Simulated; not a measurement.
# Fe2Ge4O8Pd, r2SCAN: a self-consistent calculation at fixed positions

Program: an electronic-structure code (development build), plane waves with its own PAW datasets. The cell is a crystal's, with a point defect. It was generated, and needn't be a real material.

## Input

Lengths are in Å, energies in eV and positions fractional. Keys for the starting density, mixing and convergence are left out.

```yaml
crystal:
  lattice:
    - [0.117754, 4.501127, 4.67806]
    - [4.495626, 0.08127, 4.714543]
    - [4.470964, 4.512948, 0.105932]
  atoms:
    - { symbol: Fe, position: [0.994511, 0.001048, 0.007641] }
    - { symbol: Fe, position: [0.24182, 0.252158, 0.252603] }
    - { symbol: Ge, position: [0.626286, 0.622585, 0.638691] }
    - { symbol: Ge, position: [0.108396, 0.629322, 0.621448] }
    - { symbol: Ge, position: [0.615722, 0.627305, 0.115813] }
    - { symbol: Ge, position: [0.621048, 0.126893, 0.621964] }
    - { symbol: O, position: [0.381992, 0.392352, 0.369575] }
    - { symbol: O, position: [0.399307, 0.87552, 0.859817] }
    - { symbol: O, position: [0.388499, 0.379983, 0.833545] }
    - { symbol: O, position: [0.870333, 0.402466, 0.855342] }
    - { symbol: O, position: [0.84401, 0.382847, 0.374808] }
    - { symbol: O, position: [0.876852, 0.843477, 0.873757] }
    - { symbol: O, position: [0.389028, 0.855932, 0.373092] }
    - { symbol: O, position: [0.868476, 0.873002, 0.400767] }
    - { symbol: Pd, position: [0.95923, 0.228253, 0.623754] }
kpoints:
  mp_grid: { grid: [4, 4, 4], shift: [0.5, 0.5, 0.0] }
magnetization:
  spin_polarized: false
scf:
  occupations: { method: fermi_dirac, width: 0.0152 }
  lower_state_search: "off"
hamiltonian:
  pseudopotentials: { kind: paw }
  xc: r2scan
basis:
  ecutwfc: 500
```

## Result

- Free energy: -37699.0244 eV per cell, -2513.2683 eV per atom (its zero depends on the PAW datasets)
- Energy extrapolated to zero smearing: -37699.0207 eV per cell
- Valence electrons: 154
- k-points at the start of the run: 32
- Spin: not polarised

Electrons near each atom are the smooth valence density's integral over a sphere (radii in Å: Fe 1.40, Ge 1.40, O 0.95, Pd 1.40). The spheres may overlap, only waves up to 11 Å⁻¹ are summed, and the values aren't ionic charges.

| Atom | Electrons |
|---|---|
| Fe 1 | 15.78 |
| Fe 2 | 15.92 |
| Ge 3 | 13.09 |
| Ge 4 | 12.95 |
| Ge 5 | 12.89 |
| Ge 6 | 12.97 |
| O 7 | 5.60 |
| O 8 | 5.63 |
| O 9 | 5.60 |
| O 10 | 5.75 |
| O 11 | 5.92 |
| O 12 | 5.61 |
| O 13 | 5.56 |
| O 14 | 5.64 |
| Pd 15 | 18.85 |

Long-wave Fourier components of the smooth valence density, as its integral over the cell times exp(-iG·r), in electrons:

| h k l | d, Å | Re | Im |
|---|---|---|---|
| 1 1 1 | 5.323 | 2.17 | 5.36 |
| 0 1 0 | 5.196 | -3.42 | -9.69 |
| 0 0 1 | 5.162 | -15.6 | 15.9 |
| 1 0 0 | 5.140 | 10.5 | 9.79 |
| 1 1 0 | 4.641 | 4.70 | -13.9 |
| 1 0 1 | 4.465 | -15.2 | 6.67 |
| 0 1 1 | 4.422 | 7.19 | 11.4 |
| 1 2 1 | 3.253 | 36.3 | -1.60 |
| 2 1 1 | 3.242 | 25.9 | 13.3 |
| 0 1 -1 | 3.194 | 14.2 | 10.4 |
| 1 1 2 | 3.175 | 12.8 | -3.39 |
| 1 0 -1 | 3.153 | 17.7 | -9.06 |
| 1 -1 0 | 3.110 | 22.2 | 10.7 |
| 2 2 1 | 2.818 | 35.8 | -23.8 |

This state isn't known to be the ground state.
